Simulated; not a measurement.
# Zr2Pd6Ge6, r2SCAN: a self-consistent calculation at fixed positions

Program: an electronic-structure code (development build), plane waves with its own PAW datasets. The cell is a known structure type with other elements put in, at an estimated volume. It was generated, and needn't be a real material.

## Input

Lengths are in Å, energies in eV and positions fractional. Keys for the starting density, mixing and convergence are left out.

```yaml
crystal:
  lattice:
    - [3.84217, 0.0, 0.0]
    - [1.921085, -7.8356, 0.0]
    - [0.0, 0.0, -7.093408]
  atoms:
    - { symbol: Zr, position: [0.01166, 0.97668, 0.75] }
    - { symbol: Zr, position: [0.98834, 0.02332, 0.25] }
    - { symbol: Pd, position: [0.17553, 0.64894, 0.44708] }
    - { symbol: Pd, position: [0.82447, 0.35106, 0.94708] }
    - { symbol: Pd, position: [0.82447, 0.35106, 0.55292] }
    - { symbol: Pd, position: [0.17553, 0.64894, 0.05292] }
    - { symbol: Pd, position: [0.66047, 0.67906, 0.75] }
    - { symbol: Pd, position: [0.33953, 0.32094, 0.25] }
    - { symbol: Ge, position: [0.42602, 0.14796, 0.96752] }
    - { symbol: Ge, position: [0.57398, 0.85204, 0.46752] }
    - { symbol: Ge, position: [0.57398, 0.85204, 0.03248] }
    - { symbol: Ge, position: [0.42602, 0.14796, 0.53248] }
    - { symbol: Ge, position: [0.26196, 0.47608, 0.75] }
    - { symbol: Ge, position: [0.73804, 0.52392, 0.25] }
kpoints:
  mp_grid: { grid: [5, 3, 3], shift: [0.0, 0.5, 0.5] }
magnetization:
  spin_polarized: false
scf:
  occupations: { method: fermi_dirac }
  lower_state_search: "off"
hamiltonian:
  pseudopotentials: { kind: paw }
  xc: r2scan
basis:
  ecutwfc: 500
```

## Result

- Free energy: -76129.5444 eV per cell, -5437.8246 eV per atom (its zero depends on the PAW datasets)
- Energy extrapolated to zero smearing: -76129.4642 eV per cell
- Valence electrons: 216
- k-points at the start of the run: 16
- Spin: not polarised

Electrons near each atom are the smooth valence density's integral over a sphere (radii in Å: Zr 1.40, Pd 1.40, Ge 1.40). The spheres may overlap, only waves up to 11 Å⁻¹ are summed, and the values aren't ionic charges.

| Atom | Electrons |
|---|---|
| Zr 1 | 10.01 |
| Zr 2 | 10.01 |
| Pd 3 | 17.62 |
| Pd 4 | 17.62 |
| Pd 5 | 17.62 |
| Pd 6 | 17.62 |
| Pd 7 | 17.70 |
| Pd 8 | 17.70 |
| Ge 9 | 13.43 |
| Ge 10 | 13.43 |
| Ge 11 | 13.43 |
| Ge 12 | 13.43 |
| Ge 13 | 13.29 |
| Ge 14 | 13.29 |

Long-wave Fourier components of the smooth valence density, as its integral over the cell times exp(-iG·r), in electrons:

| h k l | d, Å | Re | Im |
|---|---|---|---|
| 0 1 0 | 7.836 | -27.8 | 0.00 |
| 0 1 1 | 5.259 | -2.83 | 0.00 |
| 0 1 -1 | 5.259 | 2.83 | 0.00 |
| 0 2 0 | 3.918 | -10.6 | 0.00 |
| 1 0 0 | 3.732 | -15.7 | 0.00 |
| 1 1 0 | 3.732 | -15.7 | 0.00 |
| 0 0 2 | 3.547 | 18.7 | 0.00 |
| 0 2 1 | 3.429 | 2.07 | 0.00 |
| 0 2 -1 | 3.429 | -2.07 | 0.00 |
| 1 0 1 | 3.303 | -10.9 | 0.00 |
| 1 0 -1 | 3.303 | 10.9 | 0.00 |
| 1 1 1 | 3.303 | 10.9 | 0.00 |
| 1 1 -1 | 3.303 | -10.9 | 0.00 |
| 0 1 2 | 3.231 | 17.1 | 0.00 |

This state isn't known to be the ground state.
